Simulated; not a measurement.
# Sb2Y2Si, PBEsol: a self-consistent calculation at fixed positions

Program: an electronic-structure code (development build), plane waves with its own PAW datasets. The cell is a crystal's, with a point defect. It was generated, and needn't be a real material.

## Input

Lengths are in Å, energies in eV and positions fractional. Keys for the starting density, mixing and convergence are left out.

```yaml
crystal:
  lattice:
    - [-3.378267, 6.510562, 3.200926]
    - [3.244528, -0.090565, 3.248317]
    - [3.196381, 3.185547, -0.042418]
  atoms:
    - { symbol: Sb, position: [0.000623, 0.997083, 0.003446] }
    - { symbol: Sb, position: [0.500725, 0.503622, 0.997733] }
    - { symbol: "Y", position: [0.249725, 0.760406, 0.515133] }
    - { symbol: "Y", position: [0.750409, 0.235304, 0.500279] }
    - { symbol: Si, position: [0.619806, 0.815089, 0.37132] }
kpoints:
  mp_grid: { grid: [3, 5, 5], shift: [0.5, 0.5, 0.0] }
magnetization:
  spin_polarized: false
scf:
  occupations: { method: fermi_dirac }
  lower_state_search: "off"
hamiltonian:
  pseudopotentials: { kind: paw }
  xc: pbesol
basis:
  ecutwfc: 420
```

## Result

- Free energy: -21029.7181 eV per cell, -4205.9436 eV per atom (its zero depends on the PAW datasets)
- Energy extrapolated to zero smearing: -21029.6728 eV per cell
- Valence electrons: 56
- k-points at the start of the run: 38
- Spin: not polarised

Electrons near each atom are the smooth valence density's integral over a sphere (radii in Å: Sb 1.40, Y 1.40, Si 1.40). The spheres may overlap, only waves up to 11 Å⁻¹ are summed, and the values aren't ionic charges.

| Atom | Electrons |
|---|---|
| Sb 1 | 13.17 |
| Sb 2 | 13.30 |
| Y 3 | 8.80 |
| Y 4 | 9.01 |
| Si 5 | 3.67 |

Long-wave Fourier components of the smooth valence density, as its integral over the cell times exp(-iG·r), in electrons:

| h k l | d, Å | Re | Im |
|---|---|---|---|
| 1 0 0 | 7.560 | -2.32 | 2.30 |
| 0 1 0 | 3.954 | 1.91 | 2.23 |
| 1 0 1 | 3.898 | 2.63 | -0.45 |
| 0 1 1 | 3.871 | -0.95 | -1.62 |
| 1 -1 0 | 3.817 | 8.64 | 1.89 |
| 2 0 0 | 3.780 | 8.11 | -2.00 |
| 0 0 1 | 3.742 | 6.59 | -0.74 |
| 1 1 1 | 3.677 | 8.63 | 1.83 |
| 1 1 0 | 3.257 | 29.0 | -0.57 |
| 1 -1 -1 | 3.252 | 28.9 | -0.24 |
| 2 0 1 | 3.241 | 29.1 | 0.14 |
| 2 -1 0 | 3.038 | -1.85 | -0.96 |
| 1 0 -1 | 2.988 | -0.40 | -0.97 |
| 2 1 1 | 2.934 | 0.38 | -0.45 |

This state isn't known to be the ground state.
